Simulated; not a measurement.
# Br6TeCs2, a composed functional: a self-consistent calculation at fixed positions

Program: an electronic-structure code (development build), plane waves with its own PAW datasets. The cell is a slab in vacuum. It was generated, and needn't be a real material.

## Input

Lengths are in Å, energies in eV and positions fractional. Keys for the starting density, mixing and convergence are left out.

```yaml
crystal:
  lattice:
    - [7.50673, 0.0, 0.0]
    - [3.657121, 6.65929, 0.0]
    - [0.0, 0.0, 20.29094715]
  atoms:
    - { symbol: Br, position: [0.993813, 0.504666, 0.58013728] }
    - { symbol: Br, position: [0.486177, 0.984247, 0.58109398] }
    - { symbol: Br, position: [0.3265, 0.839075, 0.41921109] }
    - { symbol: Br, position: [0.826722, 0.34038, 0.4258353] }
    - { symbol: Br, position: [0.330593, 0.326984, 0.41890603] }
    - { symbol: Br, position: [0.964397, 0.012245, 0.57769471] }
    - { symbol: Te, position: [0.162225, 0.180397, 0.50009546] }
    - { symbol: Cs, position: [0.496626, 0.484879, 0.57611752] }
    - { symbol: Cs, position: [0.838786, 0.836722, 0.42247408] }
kpoints:
  mp_grid: { grid: [3, 3, 1], shift: [0.5, 0.5, 0.0] }
magnetization:
  spin_polarized: false
scf:
  occupations: { method: gaussian, width: 0.1768 }
  lower_state_search: "off"
hamiltonian:
  pseudopotentials: { kind: paw }
  xc: { exchange: { pbe: 0.17, b88: 0.83 }, correlation: lda }
efield:
  axis: 3
  dipole_correction: true
basis:
  ecutwfc: 420
```

## Result

- Free energy: -35569.4329 eV per cell, -3952.1592 eV per atom (its zero depends on the PAW datasets)
- Energy extrapolated to zero smearing: -35569.4329 eV per cell
- Valence electrons: 76
- k-points at the start of the run: 5
- Spin: not polarised

Electrons near each atom are the smooth valence density's integral over a sphere (radii in Å: Br 1.40, Te 1.40, Cs 1.40). The spheres may overlap, only waves up to 11 Å⁻¹ are summed, and the values aren't ionic charges.

| Atom | Electrons |
|---|---|
| Br 1 | 6.07 |
| Br 2 | 6.08 |
| Br 3 | 6.07 |
| Br 4 | 6.10 |
| Br 5 | 6.09 |
| Br 6 | 6.06 |
| Te 7 | 13.83 |
| Cs 8 | 6.70 |
| Cs 9 | 6.69 |

Long-wave Fourier components of the smooth valence density, as the integral over the cell of the density times exp(-iG·r), in electrons:

| h k l | d, Å | Re | Im |
|---|---|---|---|
| 0 0 1 | 20.291 | -67.5 | 0.07 |
| 0 0 2 | 10.146 | 45.4 | -0.10 |
| 0 0 3 | 6.764 | -18.4 | 0.08 |
| 0 1 0 | 6.659 | 5.80 | -12.2 |
| 1 0 0 | 6.580 | 6.99 | -10.3 |
| 1 1 0 | 6.499 | -6.97 | -10.3 |
| 0 1 1 | 6.327 | -5.12 | 11.5 |
| 0 1 -1 | 6.327 | -6.14 | 12.8 |
| 1 0 1 | 6.259 | -7.42 | 9.59 |
| 1 0 -1 | 6.259 | -6.53 | 10.7 |
| 1 1 1 | 6.189 | 6.96 | 10.6 |
| 1 1 -1 | 6.189 | 6.59 | 9.96 |
| 0 1 2 | 5.567 | 4.40 | -10.7 |
| 0 1 -2 | 5.567 | 5.98 | -12.9 |

This state isn't known to be the ground state.
